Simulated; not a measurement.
# Al2AgSe4, r2SCAN: a self-consistent calculation at fixed positions

Program: an electronic-structure code (development build), plane waves with its own PAW datasets. The cell is a known structure type with other elements put in, then strained and with its atoms displaced. It was generated, and needn't be a real material.

## Input

Lengths are in Å, energies in eV and positions fractional. Keys for the starting density, mixing and convergence are left out.

```yaml
crystal:
  lattice:
    - [0.016543, 5.757667, -0.03418]
    - [5.554555, 0.016543, -0.121366]
    - [2.909151, 2.921915, -5.792526]
  atoms:
    - { symbol: Al, position: [0.524299, 0.468702, 0.974243] }
    - { symbol: Ag, position: [0.037264, 0.019013, 0.000953] }
    - { symbol: Al, position: [0.773859, 0.248616, 0.478565] }
    - { symbol: Se, position: [0.370172, 0.356983, 0.764761] }
    - { symbol: Se, position: [0.612942, 0.100486, 0.266186] }
    - { symbol: Se, position: [0.908987, 0.880752, 0.707753] }
    - { symbol: Se, position: [0.109562, 0.620214, 0.263271] }
kpoints:
  mp_grid: { grid: [4, 4, 3], shift: [0.5, 0.0, 0.5] }
magnetization:
  spin_polarized: false
scf:
  occupations: { method: fermi_dirac, width: 0.1306 }
  lower_state_search: "off"
hamiltonian:
  pseudopotentials: { kind: paw }
  xc: r2scan
basis:
  ecutwfc: 500
```

## Result

- Free energy: -30600.4930 eV per cell, -4371.4990 eV per atom (its zero depends on the PAW datasets)
- Energy extrapolated to zero smearing: -30600.3779 eV per cell
- Valence electrons: 89
- k-points at the start of the run: 24
- Spin: not polarised

Electrons near each atom are the smooth valence density's integral over a sphere (radii in Å: Al 1.40, Ag 1.40, Se 1.40). The spheres may overlap, only waves up to 11 Å⁻¹ are summed, and the values aren't ionic charges.

| Atom | Electrons |
|---|---|
| Al 1 | 1.99 |
| Ag 2 | 18.41 |
| Al 3 | 2.18 |
| Se 4 | 15.39 |
| Se 5 | 15.08 |
| Se 6 | 15.04 |
| Se 7 | 15.15 |

Long-wave Fourier components of the smooth valence density, as its integral over the cell times exp(-iG·r), in electrons:

| h k l | d, Å | Re | Im |
|---|---|---|---|
| 0 0 1 | 5.710 | 11.6 | -0.50 |
| 1 0 1 | 5.166 | 13.4 | -6.94 |
| 1 0 0 | 5.117 | 16.9 | -4.37 |
| 0 1 1 | 5.080 | 13.7 | -4.35 |
| 0 1 0 | 4.909 | 17.1 | -3.69 |
| 1 1 1 | 4.007 | 13.7 | -3.67 |
| 1 -1 0 | 3.985 | 14.4 | -5.00 |
| 1 1 2 | 3.343 | 16.4 | -50.6 |
| 1 -1 -1 | 3.304 | 11.7 | -47.1 |
| 1 -1 1 | 3.233 | 17.5 | 43.6 |
| 1 1 0 | 3.221 | 10.7 | 40.1 |
| 0 1 2 | 3.205 | 17.4 | -6.54 |
| 1 0 2 | 3.193 | 15.8 | -6.76 |
| 1 0 -1 | 3.158 | 6.57 | -6.99 |

This state isn't known to be the ground state.
